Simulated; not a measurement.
# Ba2Cd2Sb2F2, PBE: a self-consistent calculation at fixed positions

Program: an electronic-structure code (development build), plane waves with its own PAW datasets. The cell matches entry 7026685 of the Crystallography Open Database, at 1.008 times its volume per atom.

## Input

Lengths are in Å, energies in eV and positions fractional. Keys for the starting density, mixing and convergence are left out.

```yaml
crystal:
  lattice:
    - [4.590825, 0.0, 0.0]
    - [0.0, 4.590825, 0.0]
    - [0.0, 0.0, 9.764727]
  atoms:
    - { symbol: Ba, position: [0.25, 0.25, 0.35865] }
    - { symbol: Ba, position: [0.75, 0.75, 0.64135] }
    - { symbol: Cd, position: [0.25, 0.75, 0.0] }
    - { symbol: Cd, position: [0.75, 0.25, 0.0] }
    - { symbol: Sb, position: [0.25, 0.25, 0.81486] }
    - { symbol: Sb, position: [0.75, 0.75, 0.18514] }
    - { symbol: F, position: [0.25, 0.75, 0.5] }
    - { symbol: F, position: [0.75, 0.25, 0.5] }
kpoints:
  mp_grid: { grid: [4, 4, 2], shift: [0.5, 0.5, 0.5] }
magnetization:
  spin_polarized: false
scf:
  occupations: { method: fermi_dirac }
  lower_state_search: "off"
hamiltonian:
  pseudopotentials: { kind: paw }
  xc: pbe
basis:
  ecutwfc: 420
```

## Result

- Free energy: -43002.7584 eV per cell, -5375.3448 eV per atom (its zero depends on the PAW datasets)
- Energy extrapolated to zero smearing: -43002.7584 eV per cell
- Valence electrons: 104
- k-points at the start of the run: 3
- Spin: not polarised

Electrons near each atom are the smooth valence density's integral over a sphere (radii in Å: Ba 1.40, Cd 1.40, Sb 1.40, F 0.96). The spheres may overlap, only waves up to 11 Å⁻¹ are summed, and the values aren't ionic charges.

| Atom | Electrons |
|---|---|
| Ba 1 | 7.35 |
| Ba 2 | 7.35 |
| Cd 3 | 18.74 |
| Cd 4 | 18.74 |
| Sb 5 | 13.20 |
| Sb 6 | 13.20 |
| F 7 | 6.70 |
| F 8 | 6.70 |

Long-wave Fourier components of the smooth valence density, as its integral over the cell times exp(-iG·r), in electrons:

| h k l | d, Å | Re | Im |
|---|---|---|---|
| 0 0 1 | 9.765 | 24.6 | 0.00 |
| 0 0 2 | 4.882 | 27.6 | 0.00 |
| 0 1 1 | 4.155 | 12.2 | 0.00 |
| 0 1 -1 | 4.155 | -12.2 | 0.00 |
| 1 0 1 | 4.155 | 12.2 | 0.00 |
| 1 0 -1 | 4.155 | -12.2 | 0.00 |
| 0 1 2 | 3.345 | 22.2 | 0.00 |
| 0 1 -2 | 3.345 | -22.2 | 0.00 |
| 1 0 2 | 3.345 | 22.2 | 0.00 |
| 1 0 -2 | 3.345 | -22.2 | 0.00 |
| 0 0 3 | 3.255 | 5.95 | 0.00 |
| 1 1 0 | 3.246 | 13.0 | 0.00 |
| 1 -1 0 | 3.246 | -13.0 | 0.00 |
| 1 1 1 | 3.080 | 13.5 | 0.00 |

This state isn't known to be the ground state.
